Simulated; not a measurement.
# Ir2B2Ba, HSE06: a self-consistent calculation at fixed positions

Program: an electronic-structure code (development build), plane waves with its own PAW datasets. The cell is strained, with displaced atoms. It was generated, and needn't be a real material.

## Input

Lengths are in Å, energies in eV and positions fractional. Keys for the starting density, mixing and convergence are left out.

```yaml
crystal:
  lattice:
    - [0.002311, 3.887613, 0.093203]
    - [3.859162, 0.002311, 0.141172]
    - [1.726117, 1.809871, -5.660406]
  atoms:
    - { symbol: Ir, position: [0.735166, 0.278761, 0.509919], spin: 1.0 }
    - { symbol: Ir, position: [0.337382, 0.664912, 0.513189], spin: 1.0 }
    - { symbol: B, position: [0.476387, 0.353508, 0.239483], spin: 0.0 }
    - { symbol: B, position: [0.635502, 0.644839, 0.761335], spin: 0.0 }
    - { symbol: Ba, position: [0.969513, 0.017925, 0.018588], spin: 0.0 }
kpoints:
  mp_grid: { grid: [3, 3, 2], shift: [0, 0, 0] }
magnetization:
  spin_polarized: true
scf:
  occupations: { method: fermi_dirac }
hamiltonian:
  pseudopotentials: { kind: paw }
  xc: hse06
basis:
  ecutwfc: 420
```

## Result

The hybrid ran on the mesh above. Its free energy and density were then corrected to a 5×5×3 mesh, by adding the change that a PBE run showed between the two meshes.

- Free energy: -30136.4948 eV per cell, -6027.2990 eV per atom (its zero depends on the PAW datasets)
- Valence electrons: 50
- k-points at the start of the run: 10
- Spin: collinear
- Total spin moment of the cell: about 0.1 μB

Electrons near each atom are the smooth valence density's integral over a sphere (radii in Å: Ir 1.40, B 1.15, Ba 1.40). The spheres may overlap, only waves up to 11 Å⁻¹ are summed, and the values aren't ionic charges. The spin moments are the program's own, from other spheres that don't overlap.

| Atom | Electrons | Spin moment, μB |
|---|---|---|
| Ir 1 | 16.43 | 0.04 |
| Ir 2 | 16.42 | 0.04 |
| B 3 | 2.60 | 0.00 |
| B 4 | 2.55 | 0.00 |
| Ba 5 | 7.49 | 0.00 |

Long-wave Fourier components of the smooth valence density, as its integral over the cell times exp(-iG·r), in electrons:

| h k l | d, Å | Re | Im |
|---|---|---|---|
| 0 0 1 | 5.761 | -21.5 | 1.26 |
| 1 0 0 | 3.735 | -5.51 | 3.71 |
| 0 1 0 | 3.735 | -5.57 | -2.04 |
| 1 0 1 | 3.629 | 10.2 | -1.25 |
| 0 1 1 | 3.577 | 9.46 | -0.23 |
| 0 0 2 | 2.881 | 19.2 | -3.43 |
| 0 1 -1 | 2.823 | 11.3 | 1.68 |
| 1 0 -1 | 2.798 | 9.27 | -0.34 |
| 1 -1 0 | 2.737 | -8.25 | 5.65 |
| 1 1 1 | 2.733 | -12.9 | 1.33 |
| 1 0 2 | 2.669 | -1.38 | 1.50 |
| 0 1 2 | 2.627 | -2.40 | -1.05 |
| 1 1 0 | 2.554 | 19.2 | -0.75 |
| 1 -1 1 | 2.489 | 12.6 | -5.03 |

This state isn't known to be the ground state.
